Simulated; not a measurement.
# Ta2S4Sn2, BLYP: a self-consistent calculation at fixed positions

Program: an electronic-structure code (development build), plane waves with its own PAW datasets. The cell is strained, with displaced atoms. It was generated, and needn't be a real material.

## Input

Lengths are in Å, energies in eV and positions fractional. Keys for the starting density, mixing and convergence are left out.

```yaml
crystal:
  lattice:
    - [1.669977, 2.81355, -0.016561]
    - [-1.656799, 2.805941, 0.022282]
    - [-0.20486, 0.017423, 16.847669]
  atoms:
    - { symbol: Ta, position: [0.334888, 0.341577, 0.242757] }
    - { symbol: Ta, position: [0.702693, 0.656318, 0.750561] }
    - { symbol: S, position: [0.003896, 0.976957, 0.163294] }
    - { symbol: S, position: [0.954146, 0.946848, 0.65481] }
    - { symbol: S, position: [0.003179, 0.97744, 0.335468] }
    - { symbol: S, position: [0.023897, 0.000873, 0.843496] }
    - { symbol: Sn, position: [0.982423, 0.972876, 0.001899] }
    - { symbol: Sn, position: [0.998227, 0.938829, 0.505878] }
kpoints:
  mp_grid: { grid: [6, 6, 1], shift: [0.0, 0.0, 0.5] }
magnetization:
  spin_polarized: false
scf:
  occupations: { method: fermi_dirac }
  lower_state_search: "off"
hamiltonian:
  pseudopotentials: { kind: paw }
  xc: blyp
basis:
  ecutwfc: 420
```

## Result

- Free energy: -35624.4227 eV per cell, -4453.0528 eV per atom (its zero depends on the PAW datasets)
- Energy extrapolated to zero smearing: -35624.3812 eV per cell
- Valence electrons: 78
- k-points at the start of the run: 20
- Spin: not polarised

Electrons near each atom are the smooth valence density's integral over a sphere (radii in Å: Ta 1.40, S 1.32, Sn 1.40). The spheres may overlap, only waves up to 11 Å⁻¹ are summed, and the values aren't ionic charges.

| Atom | Electrons |
|---|---|
| Ta 1 | 11.73 |
| Ta 2 | 11.50 |
| S 3 | 5.88 |
| S 4 | 5.70 |
| S 5 | 5.60 |
| S 6 | 5.62 |
| Sn 7 | 12.19 |
| Sn 8 | 12.21 |

Long-wave Fourier components of the smooth valence density, as the integral over the cell of the density times exp(-iG·r), in electrons:

| h k l | d, Å | Re | Im |
|---|---|---|---|
| 0 0 1 | 16.844 | 0.61 | 0.02 |
| 0 0 2 | 8.422 | -6.99 | -2.29 |
| 0 0 3 | 5.615 | -1.48 | 2.23 |
| 0 0 4 | 4.211 | 28.1 | -0.71 |
| 0 0 5 | 3.369 | 2.02 | 0.76 |
| 1 0 0 | 2.868 | 20.2 | 1.72 |
| 0 1 0 | 2.856 | 17.6 | 5.64 |
| 1 0 -1 | 2.837 | 11.4 | -1.31 |
| 0 1 1 | 2.826 | -10.0 | -2.35 |
| 1 0 1 | 2.818 | -11.6 | 1.20 |
| 1 1 0 | 2.810 | 16.8 | 7.46 |
| 0 0 6 | 2.807 | 12.6 | -3.51 |
| 0 1 -1 | 2.806 | 10.6 | -2.11 |
| 1 1 1 | 2.772 | 9.91 | -2.98 |

This state isn't known to be the ground state.
